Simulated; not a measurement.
# NdHf3, PBE: a self-consistent calculation at fixed positions

Program: an electronic-structure code (development build), plane waves with its own PAW datasets. The cell is a known structure type with other elements put in, then strained and with its atoms displaced. It was generated, and needn't be a real material.

## Input

Lengths are in Å, energies in eV and positions fractional. Keys for the starting density, mixing and convergence are left out.

```yaml
crystal:
  lattice:
    - [4.434337, -0.040098, 0.051607]
    - [-0.040098, 4.385609, -0.073248]
    - [0.051607, -0.073248, 4.447139]
  atoms:
    - { symbol: Nd, position: [0.990489, 0.976509, 0.006205] }
    - { symbol: Hf, position: [0.991097, 0.516966, 0.48568] }
    - { symbol: Hf, position: [0.503313, 0.999545, 0.507737] }
    - { symbol: Hf, position: [0.492063, 0.503205, 0.99944] }
kpoints:
  mp_grid: { grid: [4, 4, 4], shift: [0.5, 0.0, 0.0] }
magnetization:
  spin_polarized: false
scf:
  occupations: { method: fermi_dirac }
  lower_state_search: "off"
hamiltonian:
  pseudopotentials: { kind: paw }
  xc: pbe
basis:
  ecutwfc: 420
```

## Result

- Free energy: -54492.8455 eV per cell, -13623.2114 eV per atom (its zero depends on the PAW datasets)
- Energy extrapolated to zero smearing: -54492.5494 eV per cell
- Valence electrons: 92
- k-points at the start of the run: 32
- Spin: not polarised

Electrons near each atom are the smooth valence density's integral over a sphere (radii in Å: Nd 1.40, Hf 1.40). The spheres may overlap, only waves up to 11 Å⁻¹ are summed, and the values aren't ionic charges.

| Atom | Electrons |
|---|---|
| Nd 1 | 11.94 |
| Hf 2 | 24.14 |
| Hf 3 | 24.12 |
| Hf 4 | 24.13 |

Long-wave Fourier components of the smooth valence density, as its integral over the cell times exp(-iG·r), in electrons:

| h k l | d, Å | Re | Im |
|---|---|---|---|
| 0 0 1 | 4.444 | -11.5 | -1.19 |
| 1 0 0 | 4.433 | -11.6 | 1.16 |
| 0 1 0 | 4.383 | -11.6 | 4.17 |
| 1 0 1 | 3.175 | -10.8 | -4.69 |
| 0 1 -1 | 3.173 | -11.4 | -2.73 |
| 1 -1 0 | 3.145 | -10.8 | -1.83 |
| 1 0 -1 | 3.103 | -10.9 | 0.95 |
| 1 1 0 | 3.090 | -11.1 | 3.14 |
| 0 1 1 | 3.071 | -10.9 | 1.54 |
| 1 -1 1 | 2.617 | 51.8 | 3.27 |
| 1 1 -1 | 2.546 | 50.8 | -0.04 |
| 1 1 1 | 2.528 | 50.7 | 0.93 |
| 1 -1 -1 | 2.520 | 50.6 | 2.25 |
| 0 0 2 | 2.222 | 44.4 | 0.90 |

This state isn't known to be the ground state.
